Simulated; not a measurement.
# Yb2Ag4, PBE: a self-consistent calculation at fixed positions

Program: an electronic-structure code (development build), plane waves with its own PAW datasets. The cell is a known structure type with other elements put in, then strained and with its atoms displaced. It was generated, and needn't be a real material.

## Input

Lengths are in Å, energies in eV and positions fractional. Keys for the starting density, mixing and convergence are left out.

```yaml
crystal:
  lattice:
    - [0.022116, 4.128308, 4.075687]
    - [4.245387, -0.035001, 4.132803]
    - [4.280995, 4.221032, -0.070608]
  atoms:
    - { symbol: Yb, position: [0.006474, 0.006936, 0.036375] }
    - { symbol: Yb, position: [0.255428, 0.23122, 0.2668] }
    - { symbol: Ag, position: [0.595398, 0.651885, 0.617092] }
    - { symbol: Ag, position: [0.132062, 0.635228, 0.62601] }
    - { symbol: Ag, position: [0.569064, 0.643701, 0.16624] }
    - { symbol: Ag, position: [0.613936, 0.156326, 0.635232] }
kpoints:
  mp_grid: { grid: [4, 4, 4], shift: [0.5, 0.0, 0.0] }
magnetization:
  spin_polarized: false
scf:
  occupations: { method: fermi_dirac }
  lower_state_search: "off"
hamiltonian:
  pseudopotentials: { kind: paw }
  xc: pbe
basis:
  ecutwfc: 420
```

## Result

- Free energy: -57953.3204 eV per cell, -9658.8867 eV per atom (its zero depends on the PAW datasets)
- Energy extrapolated to zero smearing: -57953.1992 eV per cell
- Valence electrons: 124
- k-points at the start of the run: 32
- Spin: not polarised

Electrons near each atom are the smooth valence density's integral over a sphere (radii in Å: Yb 1.40, Ag 1.40). The spheres may overlap, only waves up to 11 Å⁻¹ are summed, and the values aren't ionic charges.

| Atom | Electrons |
|---|---|
| Yb 1 | 21.94 |
| Yb 2 | 21.94 |
| Ag 3 | 18.03 |
| Ag 4 | 18.05 |
| Ag 5 | 18.05 |
| Ag 6 | 18.00 |

Long-wave Fourier components of the smooth valence density, as its integral over the cell times exp(-iG·r), in electrons:

| h k l | d, Å | Re | Im |
|---|---|---|---|
| 0 0 1 | 4.920 | -8.30 | -4.22 |
| 0 1 0 | 4.865 | 1.60 | 3.59 |
| 1 1 1 | 4.809 | -7.38 | -4.04 |
| 1 0 0 | 4.776 | -9.67 | -6.42 |
| 0 1 1 | 4.252 | 5.98 | -6.91 |
| 1 0 1 | 4.190 | 2.47 | -2.10 |
| 1 1 0 | 4.138 | 7.34 | -3.01 |
| 1 1 2 | 3.005 | 30.5 | -13.2 |
| 0 1 -1 | 2.990 | 32.0 | 3.09 |
| 1 0 -1 | 2.970 | 34.4 | 0.87 |
| 1 -1 0 | 2.965 | 30.7 | 4.04 |
| 1 2 1 | 2.961 | 32.2 | -2.10 |
| 2 1 1 | 2.900 | 31.0 | -5.15 |
| 0 1 2 | 2.573 | 32.3 | 18.9 |

This state isn't known to be the ground state.
